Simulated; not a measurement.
# Ga4O6, PBE: a self-consistent calculation at fixed positions

Program: an electronic-structure code (development build), plane waves with its own PAW datasets. The cell is strained, with displaced atoms. It was generated, and needn't be a real material.

## Input

Lengths are in Å, energies in eV and positions fractional. Keys for the starting density, mixing and convergence are left out.

```yaml
crystal:
  lattice:
    - [-0.017516, 3.116489, -0.029176]
    - [6.110121, -1.593465, 0.186435]
    - [1.226286, 0.046092, -5.561212]
  atoms:
    - { symbol: Ga, position: [0.092791, 0.179985, 0.201089] }
    - { symbol: Ga, position: [0.886366, 0.811087, 0.804038] }
    - { symbol: Ga, position: [0.684792, 0.350336, 0.666273] }
    - { symbol: Ga, position: [0.385375, 0.704117, 0.308393] }
    - { symbol: O, position: [0.13246, 0.301683, 0.932459] }
    - { symbol: O, position: [0.88631, 0.666312, 0.126563] }
    - { symbol: O, position: [0.214068, 0.332272, 0.436666] }
    - { symbol: O, position: [0.850873, 0.663082, 0.554833] }
    - { symbol: O, position: [0.483766, 0.966586, 0.761959] }
    - { symbol: O, position: [0.531742, 0.993353, 0.294425] }
kpoints:
  mp_grid: { grid: [6, 3, 3], shift: [0.5, 0.5, 0.0] }
magnetization:
  spin_polarized: false
scf:
  occupations: { method: fermi_dirac }
  lower_state_search: "off"
hamiltonian:
  pseudopotentials: { kind: paw }
  xc: pbe
basis:
  ecutwfc: 420
```

## Result

- Free energy: -18537.4386 eV per cell, -1853.7439 eV per atom (its zero depends on the PAW datasets)
- Energy extrapolated to zero smearing: -18537.4386 eV per cell
- Valence electrons: 88
- k-points at the start of the run: 27
- Spin: not polarised

Electrons near each atom are the smooth valence density's integral over a sphere (radii in Å: Ga 1.40, O 0.95). The spheres may overlap, only waves up to 11 Å⁻¹ are summed, and the values aren't ionic charges.

| Atom | Electrons |
|---|---|
| Ga 1 | 14.14 |
| Ga 2 | 13.43 |
| Ga 3 | 12.38 |
| Ga 4 | 13.25 |
| O 5 | 5.88 |
| O 6 | 5.77 |
| O 7 | 5.79 |
| O 8 | 5.82 |
| O 9 | 5.76 |
| O 10 | 5.83 |

Long-wave Fourier components of the smooth valence density, as its integral over the cell times exp(-iG·r), in electrons:

| h k l | d, Å | Re | Im |
|---|---|---|---|
| 0 1 0 | 5.995 | 0.07 | 2.86 |
| 0 0 1 | 5.593 | -4.99 | -2.68 |
| 0 1 1 | 4.537 | 7.09 | -2.07 |
| 0 1 -1 | 3.753 | 7.23 | 1.25 |
| 1 -1 0 | 3.027 | 6.50 | 1.00 |
| 1 0 0 | 3.005 | 5.10 | 2.52 |
| 0 2 0 | 2.997 | -23.9 | 3.90 |
| 0 2 1 | 2.877 | -27.9 | 1.48 |
| 0 0 2 | 2.796 | -23.2 | 0.92 |
| 0 1 2 | 2.739 | -22.4 | 0.43 |
| 1 0 1 | 2.722 | -9.19 | -0.54 |
| 1 -1 -1 | 2.695 | -12.8 | 3.00 |
| 1 -1 1 | 2.630 | 26.5 | 1.37 |
| 1 0 -1 | 2.578 | 29.9 | -3.48 |

This state isn't known to be the ground state.
